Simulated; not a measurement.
# Ni4CeCd, r2SCAN: a self-consistent calculation at fixed positions

Program: an electronic-structure code (development build), plane waves with its own PAW datasets. The cell is strained, with displaced atoms. It was generated, and needn't be a real material.

## Input

Lengths are in Å, energies in eV and positions fractional. Keys for the starting density, mixing and convergence are left out.

```yaml
crystal:
  lattice:
    - [0.025841, 3.574738, 3.463746]
    - [3.457003, 0.0099, 3.479686]
    - [3.423125, 3.5568, 0.043779]
  atoms:
    - { symbol: Ni, position: [0.640687, 0.596029, 0.656527] }
    - { symbol: Ni, position: [0.099152, 0.626341, 0.647223] }
    - { symbol: Ni, position: [0.641813, 0.620874, 0.104264] }
    - { symbol: Ni, position: [0.593879, 0.134722, 0.632419] }
    - { symbol: Ce, position: [0.226483, 0.334279, 0.255153] }
    - { symbol: Cd, position: [0.026717, 0.017653, 0.018423] }
kpoints:
  mp_grid: { grid: [5, 5, 5], shift: [0.5, 0.5, 0.0] }
magnetization:
  spin_polarized: false
scf:
  occupations: { method: gaussian, width: 0.0106 }
  lower_state_search: standard
hamiltonian:
  pseudopotentials: { kind: paw }
  xc: r2scan
basis:
  ecutwfc: 500
```

## Result

- Free energy: -38239.8262 eV per cell, -6373.3044 eV per atom (its zero depends on the PAW datasets)
- Energy extrapolated to zero smearing: -38239.8262 eV per cell
- Valence electrons: 104
- k-points at the start of the run: 63
- Spin: not polarised

Electrons near each atom are the smooth valence density's integral over a sphere (radii in Å: Ni 1.38, Ce 1.40, Cd 1.40). The spheres may overlap, only waves up to 11 Å⁻¹ are summed, and the values aren't ionic charges.

| Atom | Electrons |
|---|---|
| Ni 1 | 18.04 |
| Ni 2 | 18.09 |
| Ni 3 | 18.07 |
| Ni 4 | 17.91 |
| Ce 5 | 9.66 |
| Cd 6 | 19.05 |

Long-wave Fourier components of the smooth valence density, as its integral over the cell times exp(-iG·r), in electrons:

| h k l | d, Å | Re | Im |
|---|---|---|---|
| 1 1 1 | 4.047 | -1.41 | -24.4 |
| 0 1 0 | 4.032 | -12.1 | 11.0 |
| 1 0 0 | 4.005 | -3.07 | 13.9 |
| 0 0 1 | 3.978 | -0.43 | 18.3 |
| 1 0 1 | 3.561 | 5.65 | -4.05 |
| 1 1 0 | 3.449 | 4.75 | -2.12 |
| 0 1 1 | 3.427 | 6.47 | -0.39 |
| 2 1 1 | 2.487 | 12.7 | -3.80 |
| 1 -1 0 | 2.472 | 13.8 | -8.98 |
| 0 1 -1 | 2.468 | 13.2 | 6.24 |
| 1 1 2 | 2.466 | 13.4 | -6.37 |
| 1 2 1 | 2.452 | 11.7 | -8.03 |
| 1 0 -1 | 2.410 | 14.4 | 3.23 |
| 2 1 2 | 2.140 | 18.3 | -27.3 |

This state isn't known to be the ground state.
